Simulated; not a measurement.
# PMgPb, PBE with spin-orbit coupling: a self-consistent calculation at fixed positions

Program: an electronic-structure code (development build), plane waves with its own PAW datasets. The cell is a known structure type with other elements put in, then strained and with its atoms displaced. It was generated, and needn't be a real material.

## Input

Lengths are in Å, energies in eV and positions fractional. Keys for the starting density, mixing and convergence are left out.

```yaml
crystal:
  lattice:
    - [-0.001383, 3.201297, 3.188649]
    - [3.105079, 0.00459, 3.182675]
    - [3.110037, 3.200281, -0.000367]
  atoms:
    - { symbol: P, position: [0.985745, 0.018509, 0.965665] }
    - { symbol: Mg, position: [0.536995, 0.486366, 0.454895] }
    - { symbol: Pb, position: [0.243694, 0.248404, 0.257672] }
kpoints:
  mp_grid: { grid: [5, 5, 5], shift: [0.0, 0.5, 0.5] }
magnetization:
  noncollinear: true
  spin_orbit: true
scf:
  occupations: { method: fermi_dirac }
hamiltonian:
  pseudopotentials: { kind: paw_fr }
  xc: pbe
basis:
  ecutwfc: 420
```

## Result

- Free energy: -14622.6404 eV per cell, -4874.2135 eV per atom (its zero depends on the PAW datasets)
- Energy extrapolated to zero smearing: -14622.6196 eV per cell
- Valence electrons: 29
- k-points at the start of the run: 63
- Spin: spinor wavefunctions, with every site's spin moment under 0.01 μB

Electrons near each atom are the smooth valence density's integral over a sphere (radii in Å: P 1.39, Mg 1.40, Pb 1.40). The spheres may overlap, only waves up to 11 Å⁻¹ are summed, and the values aren't ionic charges.

| Atom | Electrons |
|---|---|
| P 1 | 4.43 |
| Mg 2 | 9.07 |
| Pb 3 | 12.39 |

Long-wave Fourier components of the smooth valence density, as its integral over the cell times exp(-iG·r), in electrons:

| h k l | d, Å | Re | Im |
|---|---|---|---|
| 1 0 0 | 3.656 | -4.55 | -6.95 |
| 0 0 1 | 3.655 | -5.30 | -10.6 |
| 1 1 1 | 3.654 | -5.12 | 8.38 |
| 0 1 0 | 3.647 | -5.04 | -9.90 |
| 1 0 1 | 3.199 | 1.15 | 1.04 |
| 1 1 0 | 3.186 | 1.19 | -1.51 |
| 0 1 1 | 3.108 | 0.78 | 3.09 |
| 2 1 1 | 2.259 | 11.9 | -0.19 |
| 0 1 -1 | 2.255 | 11.9 | -1.14 |
| 1 1 2 | 2.230 | 11.3 | 2.52 |
| 1 -1 0 | 2.228 | 11.5 | -1.63 |
| 1 0 -1 | 2.227 | 11.0 | -2.65 |
| 1 2 1 | 2.223 | 11.6 | 1.45 |
| 2 1 2 | 1.924 | -5.35 | -4.86 |

This state isn't known to be the ground state.
